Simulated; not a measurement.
# LiZnP, PBE0: a self-consistent calculation at fixed positions

Program: an electronic-structure code (development build), plane waves with its own PAW datasets. The cell matches entry 1538772 of the Crystallography Open Database, at 1.035 times its volume per atom.

## Input

Lengths are in Å, energies in eV and positions fractional. Keys for the starting density, mixing and convergence are left out.

```yaml
crystal:
  lattice:
    - [0.0, 2.922906, 2.922906]
    - [2.922906, 0.0, 2.922906]
    - [2.922906, 2.922906, 0.0]
  atoms:
    - { symbol: Li, position: [0.75, 0.75, 0.75] }
    - { symbol: Zn, position: [0.25, 0.25, 0.25] }
    - { symbol: P, position: [0.0, 0.0, 0.0] }
kpoints:
  mp_grid: { grid: [3, 3, 3], shift: [0, 0, 0] }
magnetization:
  spin_polarized: false
scf:
  occupations: { method: fermi_dirac }
hamiltonian:
  pseudopotentials: { kind: paw }
  xc: pbe0
basis:
  ecutwfc: 420
```

## Result

The hybrid ran on the mesh above. Its free energy and density were then corrected to a 5×5×5 mesh, by adding the change that a PBE run showed between the two meshes.

- Free energy: -4281.9908 eV per cell, -1427.3303 eV per atom (its zero depends on the PAW datasets)
- Valence electrons: 20
- k-points at the start of the run: 4
- Spin: not polarised

Electrons near each atom are the smooth valence density's integral over a sphere (radii in Å: Li 1.40, Zn 1.40, P 1.39). The spheres may overlap, only waves up to 11 Å⁻¹ are summed, and the values aren't ionic charges.

| Atom | Electrons |
|---|---|
| Li 1 | 2.92 |
| Zn 2 | 11.23 |
| P 3 | 4.68 |

Long-wave Fourier components of the smooth valence density, as its integral over the cell times exp(-iG·r), in electrons:

| h k l | d, Å | Re | Im |
|---|---|---|---|
| 0 1 0 | 3.375 | 2.31 | -6.97 |
| 1 0 0 | 3.375 | 2.31 | -6.97 |
| 0 0 1 | 3.375 | 2.31 | -6.97 |
| 1 1 1 | 3.375 | 2.31 | 6.97 |
| 0 1 1 | 2.923 | -8.41 | 0.00 |
| 1 0 1 | 2.923 | -8.41 | 0.00 |
| 1 1 0 | 2.923 | -8.41 | 0.00 |
| 0 1 -1 | 2.067 | 8.46 | 0.00 |
| 1 0 -1 | 2.067 | 8.46 | 0.00 |
| 1 1 2 | 2.067 | 8.46 | 0.00 |
| 1 2 1 | 2.067 | 8.46 | 0.00 |
| 1 -1 0 | 2.067 | 8.46 | 0.00 |
| 2 1 1 | 2.067 | 8.46 | 0.00 |
| 0 2 1 | 1.763 | -0.06 | 4.37 |

This state isn't known to be the ground state.
